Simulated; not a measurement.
# KSe2Yb, a composed functional: a self-consistent calculation at fixed positions

Program: an electronic-structure code (development build), plane waves with its own PAW datasets. The cell is a crystal's, with a point defect. It was generated, and needn't be a real material.

## Input

Lengths are in Å, energies in eV and positions fractional. Keys for the starting density, mixing and convergence are left out.

```yaml
crystal:
  lattice:
    - [2.002769, 3.471858, 1.0e-05]
    - [-2.006006, 3.473727, 0.000881]
    - [-2.006529, 1.159476, 7.381281]
  atoms:
    - { symbol: K, position: [0.483071, 0.004828, 0.483466] }
    - { symbol: Se, position: [0.998228, 0.994339, 0.003674] }
    - { symbol: Se, position: [0.271573, 0.462328, 0.788218] }
    - { symbol: Yb, position: [0.722388, 0.517464, 0.202227] }
kpoints:
  mp_grid: { grid: [3, 3, 1], shift: [0, 0, 0] }
magnetization:
  spin_polarized: false
scf:
  occupations: { method: gaussian, width: 0.1786 }
hamiltonian:
  pseudopotentials: { kind: paw }
  xc: { exchange: pbe, correlation: pbe, exx: { coeff: 0.184 } }
basis:
  ecutwfc: 420
```

## Result

The hybrid ran on the mesh above. Its free energy and density were then corrected to a 5×5×3 mesh, by adding the change that a PBE run showed between the two meshes.

- Free energy: -26270.4562 eV per cell, -6567.6140 eV per atom (its zero depends on the PAW datasets)
- Valence electrons: 65
- k-points at the start of the run: 5
- Spin: not polarised

Electrons near each atom are the smooth valence density's integral over a sphere (radii in Å: K 1.40, Se 1.40, Yb 1.40). The spheres may overlap, only waves up to 11 Å⁻¹ are summed, and the values aren't ionic charges.

| Atom | Electrons |
|---|---|
| K 1 | 7.94 |
| Se 2 | 15.09 |
| Se 3 | 14.87 |
| Yb 4 | 22.26 |

Long-wave Fourier components of the smooth valence density, as the integral over the cell of the density times exp(-iG·r), in electrons:

| h k l | d, Å | Re | Im |
|---|---|---|---|
| 0 0 1 | 7.381 | 17.2 | -7.74 |
| 0 0 2 | 3.690 | -8.21 | -4.47 |
| 0 1 1 | 3.432 | 2.89 | 5.24 |
| 1 1 0 | 3.431 | 6.19 | -5.72 |
| 1 0 0 | 3.429 | 1.62 | 5.12 |
| 1 1 1 | 3.314 | -10.8 | -3.51 |
| 0 1 0 | 3.314 | -11.5 | -0.42 |
| 1 0 -1 | 3.312 | -11.8 | 1.60 |
| 0 1 2 | 2.943 | 40.3 | 5.84 |
| 1 1 -1 | 2.942 | 41.6 | 0.40 |
| 1 0 1 | 2.940 | 40.2 | 4.34 |
| 1 1 2 | 2.733 | -7.62 | 1.53 |
| 0 1 -1 | 2.732 | -5.28 | -4.01 |
| 1 0 -2 | 2.732 | -4.29 | -3.52 |

A later search on this cell and these settings reached a state 3.2 meV per atom lower, so the state above isn't the ground state.
